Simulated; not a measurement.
# Br8Sr4, BLYP: a self-consistent calculation at fixed positions

Program: an electronic-structure code (development build), plane waves with its own PAW datasets. The cell is a slab in vacuum. It was generated, and needn't be a real material.

## Input

Lengths are in Å, energies in eV and positions fractional. Keys for the starting density, mixing and convergence are left out.

```yaml
crystal:
  lattice:
    - [11.419005, 0.0, 0.0]
    - [0.051189, -9.252591, 0.0]
    - [0.0, 0.0, 14.615174]
  atoms:
    - { symbol: Br, position: [0.081121, 0.119147, 0.213067] }
    - { symbol: Br, position: [0.893544, 0.863512, 0.064173] }
    - { symbol: Br, position: [0.388485, 0.621021, 0.07841] }
    - { symbol: Br, position: [0.601586, 0.380853, 0.213155] }
    - { symbol: Br, position: [0.61409, 0.818346, 0.209807] }
    - { symbol: Br, position: [0.387818, 0.165355, 0.074937] }
    - { symbol: Br, position: [0.903256, 0.331901, 0.069684] }
    - { symbol: Br, position: [0.125773, 0.630788, 0.229275] }
    - { symbol: Sr, position: [0.805977, 0.105107, 0.214199] }
    - { symbol: Sr, position: [0.183415, 0.901679, 0.07738] }
    - { symbol: Sr, position: [0.687662, 0.615322, 0.076125] }
    - { symbol: Sr, position: [0.311817, 0.381716, 0.226814] }
kpoints:
  mp_grid: { grid: [2, 2, 1], shift: [0.0, 0.5, 0.0] }
magnetization:
  spin_polarized: false
scf:
  occupations: { method: fermi_dirac }
  lower_state_search: "off"
hamiltonian:
  pseudopotentials: { kind: paw }
  xc: blyp
basis:
  ecutwfc: 420
```

## Result

- Free energy: -36607.6026 eV per cell, -3050.6336 eV per atom (its zero depends on the PAW datasets)
- Energy extrapolated to zero smearing: -36607.6026 eV per cell
- Valence electrons: 96
- k-points at the start of the run: 2
- Spin: not polarised

Electrons near each atom are the smooth valence density's integral over a sphere (radii in Å: Br 1.40, Sr 1.40). The spheres may overlap, only waves up to 11 Å⁻¹ are summed, and the values aren't ionic charges.

| Atom | Electrons |
|---|---|
| Br 1 | 6.08 |
| Br 2 | 6.06 |
| Br 3 | 6.05 |
| Br 4 | 6.07 |
| Br 5 | 6.08 |
| Br 6 | 6.04 |
| Br 7 | 6.03 |
| Br 8 | 6.04 |
| Sr 9 | 7.88 |
| Sr 10 | 7.87 |
| Sr 11 | 7.93 |
| Sr 12 | 7.90 |

Long-wave Fourier components of the smooth valence density, as its integral over the cell times exp(-iG·r), in electrons:

| h k l | d, Å | Re | Im |
|---|---|---|---|
| 0 0 1 | 14.615 | 50.6 | -65.9 |
| 1 0 0 | 11.419 | 0.64 | -0.10 |
| 0 1 0 | 9.253 | -1.22 | -0.41 |
| 1 0 1 | 8.998 | 0.01 | 1.32 |
| 1 0 -1 | 8.998 | 1.09 | 0.73 |
| 0 1 1 | 7.818 | -3.58 | 6.78 |
| 0 1 -1 | 7.818 | 5.38 | 3.63 |
| 0 0 2 | 7.308 | -13.1 | -49.3 |
| 1 1 0 | 7.208 | 12.0 | 0.21 |
| 1 -1 0 | 7.170 | 15.2 | 2.43 |
| 1 1 1 | 6.465 | 11.0 | -16.0 |
| 1 1 -1 | 6.465 | 1.09 | 1.53 |
| 1 -1 1 | 6.437 | 15.5 | -15.9 |
| 1 -1 -1 | 6.437 | 1.55 | 4.65 |

This state isn't known to be the ground state.
